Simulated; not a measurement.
# Co2Bi2, PBE0: a self-consistent calculation at fixed positions

Program: an electronic-structure code (development build), plane waves with its own PAW datasets. The cell is a known structure type with other elements put in, then strained and with its atoms displaced. It was generated, and needn't be a real material.

## Input

Lengths are in Å, energies in eV and positions fractional. Keys for the starting density, mixing and convergence are left out.

```yaml
crystal:
  lattice:
    - [2.043315, 3.495612, -0.000659]
    - [-2.047804, 3.498204, -0.021286]
    - [0.026909, -0.016529, 5.307728]
  atoms:
    - { symbol: Co, position: [0.050947, 0.983468, 0.051796] }
    - { symbol: Co, position: [0.857558, 0.057858, 0.490128] }
    - { symbol: Bi, position: [0.320059, 0.333973, 0.246809] }
    - { symbol: Bi, position: [0.688904, 0.688559, 0.757232] }
kpoints:
  mp_grid: { grid: [3, 3, 2], shift: [0, 0, 0] }
magnetization:
  spin_polarized: false
scf:
  occupations: { method: fermi_dirac }
hamiltonian:
  pseudopotentials: { kind: paw }
  xc: pbe0
basis:
  ecutwfc: 420
```

## Result

The hybrid ran on the mesh above. Its free energy and density were then corrected to a 5×5×4 mesh, by adding the change that a PBE run showed between the two meshes.

- Free energy: -35039.6817 eV per cell, -8759.9204 eV per atom (its zero depends on the PAW datasets)
- Valence electrons: 64
- k-points at the start of the run: 10
- Spin: not polarised

Electrons near each atom are the smooth valence density's integral over a sphere (radii in Å: Co 1.39, Bi 1.40). The spheres may overlap, only waves up to 11 Å⁻¹ are summed, and the values aren't ionic charges.

| Atom | Electrons |
|---|---|
| Co 1 | 16.94 |
| Co 2 | 17.05 |
| Bi 3 | 13.11 |
| Bi 4 | 12.94 |

Long-wave Fourier components of the smooth valence density, as its integral over the cell times exp(-iG·r), in electrons:

| h k l | d, Å | Re | Im |
|---|---|---|---|
| 0 0 1 | 5.307 | 0.00 | -5.90 |
| 0 1 0 | 3.533 | 18.3 | -2.87 |
| 1 0 0 | 3.529 | 14.1 | 6.59 |
| 1 1 0 | 3.497 | 13.3 | 5.17 |
| 0 1 -1 | 2.957 | 13.6 | 9.73 |
| 1 0 1 | 2.946 | -11.5 | -17.4 |
| 1 0 -1 | 2.931 | 18.0 | -9.52 |
| 1 1 -1 | 2.929 | -10.7 | -3.35 |
| 0 1 1 | 2.925 | -13.6 | 2.14 |
| 1 1 1 | 2.912 | 11.6 | -14.8 |
| 0 0 2 | 2.654 | 7.46 | -5.37 |
| 0 1 -2 | 2.134 | 21.2 | 1.96 |
| 1 0 2 | 2.127 | 14.2 | 0.05 |
| 1 1 -2 | 2.120 | 24.2 | 7.80 |

This state isn't known to be the ground state.
